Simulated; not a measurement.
# WBa2ZnO6, PBE: a self-consistent calculation at fixed positions

Program: an electronic-structure code (development build), plane waves with its own PAW datasets. The cell matches entry 1537302 of the Crystallography Open Database, at 1.041 times its volume per atom.

## Input

Lengths are in Å, energies in eV and positions fractional. Keys for the starting density, mixing and convergence are left out.

```yaml
crystal:
  lattice:
    - [0.0, 4.113986, 4.113986]
    - [4.113986, 0.0, 4.113986]
    - [4.113986, 4.113986, 0.0]
  atoms:
    - { symbol: W, position: [0.0, 0.0, 0.0] }
    - { symbol: Ba, position: [0.25, 0.25, 0.25] }
    - { symbol: Ba, position: [0.75, 0.75, 0.75] }
    - { symbol: Zn, position: [0.5, 0.5, 0.5] }
    - { symbol: O, position: [0.776, 0.224, 0.224] }
    - { symbol: O, position: [0.224, 0.776, 0.224] }
    - { symbol: O, position: [0.224, 0.776, 0.776] }
    - { symbol: O, position: [0.776, 0.224, 0.776] }
    - { symbol: O, position: [0.224, 0.224, 0.776] }
    - { symbol: O, position: [0.776, 0.776, 0.224] }
kpoints:
  mp_grid: { grid: [4, 4, 4], shift: [0.0, 0.0, 0.0] }
magnetization:
  spin_polarized: false
scf:
  occupations: { method: cold, width: 0.0227 }
  lower_state_search: "off"
hamiltonian:
  pseudopotentials: { kind: paw }
  xc: pbe
basis:
  ecutwfc: 420
```

## Result

- Free energy: -29015.9256 eV per cell, -2901.5926 eV per atom (its zero depends on the PAW datasets)
- Energy extrapolated to zero smearing: -29015.9256 eV per cell
- Valence electrons: 82
- k-points at the start of the run: 8
- Spin: not polarised

Electrons near each atom are the smooth valence density's integral over a sphere (radii in Å: W 1.40, Ba 1.40, Zn 1.40, O 0.95). The spheres may overlap, only waves up to 11 Å⁻¹ are summed, and the values aren't ionic charges.

| Atom | Electrons |
|---|---|
| W 1 | 14.45 |
| Ba 2 | 7.37 |
| Ba 3 | 7.37 |
| Zn 4 | 10.99 |
| O 5 | 5.78 |
| O 6 | 5.78 |
| O 7 | 5.78 |
| O 8 | 5.78 |
| O 9 | 5.78 |
| O 10 | 5.78 |

Long-wave Fourier components of the smooth valence density, as its integral over the cell times exp(-iG·r), in electrons:

| h k l | d, Å | Re | Im |
|---|---|---|---|
| 0 0 1 | 4.750 | 5.52 | 0.00 |
| 0 1 0 | 4.750 | 5.52 | 0.00 |
| 1 0 0 | 4.750 | 5.52 | 0.00 |
| 1 1 1 | 4.750 | 5.52 | 0.00 |
| 0 1 1 | 4.114 | 19.2 | 0.00 |
| 1 0 1 | 4.114 | 19.2 | 0.00 |
| 1 1 0 | 4.114 | 19.2 | 0.00 |
| 0 1 -1 | 2.909 | 13.6 | 0.00 |
| 1 0 -1 | 2.909 | 13.6 | 0.00 |
| 1 1 2 | 2.909 | 13.6 | 0.00 |
| 1 2 1 | 2.909 | 13.6 | 0.00 |
| 1 -1 0 | 2.909 | 13.6 | 0.00 |
| 2 1 1 | 2.909 | 13.6 | 0.00 |
| 0 1 2 | 2.481 | -3.05 | 0.00 |

This state isn't known to be the ground state.
